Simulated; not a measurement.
# Sc5In6Pd4, PBE +U: a self-consistent calculation at fixed positions

Program: an electronic-structure code (development build), plane waves with its own PAW datasets. The cell is a crystal's, with a point defect. It was generated, and needn't be a real material.

## Input

Lengths are in Å, energies in eV and positions fractional. Keys for the starting density, mixing and convergence are left out.

```yaml
crystal:
  lattice:
    - [-2.252602, 4.799449, 6.848837]
    - [4.37562, 0.088934, -0.103094]
    - [2.464159, 5.008166, -6.934947]
  atoms:
    - { symbol: Sc, position: [0.987913, 0.977791, 0.000427] }
    - { symbol: Sc, position: [0.255659, 0.242931, 0.716947] }
    - { symbol: Sc, position: [0.734308, 0.717449, 0.277694] }
    - { symbol: Sc, position: [0.670217, 0.487056, 0.681477] }
    - { symbol: Sc, position: [0.32824, 0.492509, 0.323291] }
    - { symbol: In, position: [0.443659, 0.153036, 0.103608] }
    - { symbol: Pd, position: [0.891313, 0.159455, 0.55573], spin: 1.0 }
    - { symbol: Pd, position: [0.5636, 0.836938, 0.919151], spin: 1.0 }
    - { symbol: Pd, position: [0.094914, 0.848983, 0.431872], spin: 1.0 }
    - { symbol: In, position: [0.72868, 0.35036, 0.031329] }
    - { symbol: In, position: [0.970429, 0.37878, 0.271885] }
    - { symbol: In, position: [0.274642, 0.650258, 0.974439] }
    - { symbol: In, position: [0.048895, 0.656103, 0.728799] }
    - { symbol: Pd, position: [0.427784, 0.911772, 0.594131], spin: 1.0 }
    - { symbol: In, position: [0.590542, 0.109397, 0.39868] }
kpoints:
  mp_grid: { grid: [3, 5, 3], shift: [0.0, 0.0, 0.0] }
magnetization:
  spin_polarized: true
scf:
  occupations: { method: fermi_dirac }
hamiltonian:
  pseudopotentials: { kind: paw }
  xc: pbe
  hubbard:
    sites: [{ species: Pd, l: d, u_eff: 1.29 }]
    projectors: all-electron-ortho-atomic
basis:
  ecutwfc: 420
```

## Result

- Free energy: -72157.6394 eV per cell, -4810.5093 eV per atom (its zero depends on the PAW datasets)
- Energy extrapolated to zero smearing: -72157.4818 eV per cell
- Valence electrons: 205
- k-points at the start of the run: 23
- Spin: collinear, with every site's spin moment under 0.01 μB

Electrons near each atom are the smooth valence density's integral over a sphere (radii in Å: Sc 1.40, In 1.40, Pd 1.40). The spheres may overlap, only waves up to 11 Å⁻¹ are summed, and the values aren't ionic charges.

| Atom | Electrons |
|---|---|
| Sc 1 | 9.33 |
| Sc 2 | 9.54 |
| Sc 3 | 9.65 |
| Sc 4 | 9.40 |
| Sc 5 | 9.49 |
| In 6 | 11.93 |
| Pd 7 | 17.47 |
| Pd 8 | 17.50 |
| Pd 9 | 17.42 |
| In 10 | 12.01 |
| In 11 | 11.95 |
| In 12 | 12.04 |
| In 13 | 11.95 |
| Pd 14 | 17.47 |
| In 15 | 12.09 |

Long-wave Fourier components of the smooth valence density, as its integral over the cell times exp(-iG·r), in electrons:

| h k l | d, Å | Re | Im |
|---|---|---|---|
| 0 0 1 | 8.026 | -12.9 | 1.74 |
| 1 0 0 | 7.905 | -6.09 | 1.97 |
| 1 0 -1 | 6.834 | -26.6 | 8.04 |
| 1 0 1 | 4.900 | -10.4 | -1.00 |
| 1 -1 -1 | 4.221 | 10.8 | 6.94 |
| 1 0 -2 | 4.157 | -10.7 | 0.63 |
| 2 0 -1 | 4.106 | -14.1 | -6.54 |
| 0 1 0 | 4.105 | 15.6 | 6.73 |
| 0 1 1 | 4.053 | -25.3 | 11.0 |
| 0 0 2 | 4.013 | 20.9 | -0.28 |
| 2 0 0 | 3.952 | 19.6 | -2.25 |
| 1 -1 0 | 3.930 | -26.9 | 2.08 |
| 1 -1 -2 | 3.567 | -3.08 | 2.39 |
| 2 -1 -1 | 3.462 | 7.96 | -3.47 |

This state isn't known to be the ground state.
